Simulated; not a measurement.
# Cu2F8Na4, r2SCAN +U: a self-consistent calculation at fixed positions

Program: an electronic-structure code (development build), plane waves with its own PAW datasets. The cell is strained, with displaced atoms. It was generated, and needn't be a real material.

## Input

Lengths are in Å, energies in eV and positions fractional. Keys for the starting density, mixing and convergence are left out.

```yaml
crystal:
  lattice:
    - [3.218901, 0.007162, -0.069826]
    - [0.02054, 9.416737, -0.086251]
    - [-0.360054, -0.052144, 5.519239]
  atoms:
    - { symbol: Cu, position: [0.035055, 0.994857, 0.001221], spin: 1.0 }
    - { symbol: Cu, position: [0.979877, 0.499951, 0.51184], spin: -1.0 }
    - { symbol: F, position: [0.561737, 0.455079, 0.262047], spin: 0.0 }
    - { symbol: F, position: [0.409731, 0.937721, 0.244062], spin: 0.0 }
    - { symbol: F, position: [0.432244, 0.562553, 0.763623], spin: 0.0 }
    - { symbol: F, position: [0.526259, 0.036391, 0.770806], spin: 0.0 }
    - { symbol: Na, position: [0.506462, 0.17555, 0.431711], spin: 0.0 }
    - { symbol: Na, position: [0.448626, 0.694055, 0.063625], spin: 0.0 }
    - { symbol: Na, position: [0.508954, 0.811371, 0.573274], spin: 0.0 }
    - { symbol: Na, position: [0.547587, 0.322239, 0.935371], spin: 0.0 }
    - { symbol: F, position: [0.033002, 0.173476, 0.093165], spin: 0.0 }
    - { symbol: F, position: [0.005236, 0.685418, 0.355876], spin: 0.0 }
    - { symbol: F, position: [0.006468, 0.819847, 0.872943], spin: 0.0 }
    - { symbol: F, position: [0.986338, 0.321809, 0.633424], spin: 0.0 }
kpoints:
  mp_grid: { grid: [6, 2, 3], shift: [0.5, 0.0, 0.0] }
magnetization:
  spin_polarized: true
scf:
  occupations: { method: fermi_dirac }
  lower_state_search: "off"
hamiltonian:
  pseudopotentials: { kind: paw }
  xc: r2scan
  hubbard: { projectors: atomic, sites: [{ species: Cu, l: d, u_eff: 4.9 }] }
basis:
  ecutwfc: 500
```

## Result

- Free energy: -25704.6898 eV per cell, -1836.0493 eV per atom (its zero depends on the PAW datasets)
- Energy extrapolated to zero smearing: -25704.6898 eV per cell
- Valence electrons: 130
- k-points at the start of the run: 18
- Spin: collinear
- Total spin moment of the cell: about 0.0 μB

Electrons near each atom are the smooth valence density's integral over a sphere (radii in Å: Cu 1.40, F 0.96, Na 1.40). The spheres may overlap, only waves up to 11 Å⁻¹ are summed, and the values aren't ionic charges. The spin moments are the program's own, from other spheres that don't overlap.

| Atom | Electrons | Spin moment, μB |
|---|---|---|
| Cu 1 | 19.81 | 0.77 |
| Cu 2 | 18.97 | -0.79 |
| F 3 | 6.75 | -0.05 |
| F 4 | 6.78 | 0.05 |
| F 5 | 6.74 | -0.04 |
| F 6 | 6.76 | 0.04 |
| Na 7 | 8.31 | 0.00 |
| Na 8 | 8.63 | 0.00 |
| Na 9 | 8.46 | 0.00 |
| Na 10 | 8.42 | 0.00 |
| F 11 | 6.82 | 0.04 |
| F 12 | 6.76 | -0.05 |
| F 13 | 6.83 | 0.05 |
| F 14 | 6.79 | -0.05 |

Long-wave Fourier components of the smooth valence density, as the integral over the cell of the density times exp(-iG·r), in electrons:

| h k l | d, Å | Re | Im |
|---|---|---|---|
| 0 1 0 | 9.415 | 0.88 | 3.34 |
| 0 0 1 | 5.509 | 3.18 | 2.15 |
| 0 1 -1 | 4.794 | 30.0 | 1.51 |
| 0 1 1 | 4.718 | 31.6 | -0.59 |
| 0 2 0 | 4.708 | 16.6 | 1.98 |
| 0 2 -1 | 3.612 | 6.95 | -0.30 |
| 0 2 1 | 3.547 | -7.44 | 1.27 |
| 1 0 0 | 3.208 | 3.99 | -4.32 |
| 0 3 0 | 3.139 | 0.02 | -0.96 |
| 1 1 0 | 3.039 | 5.83 | -8.09 |
| 1 -1 0 | 3.033 | -6.95 | -6.68 |
| 1 0 -1 | 2.883 | 2.77 | -7.91 |
| 1 1 -1 | 2.766 | 49.0 | -0.03 |
| 0 0 2 | 2.755 | 23.8 | 0.48 |

This state isn't known to be the ground state.
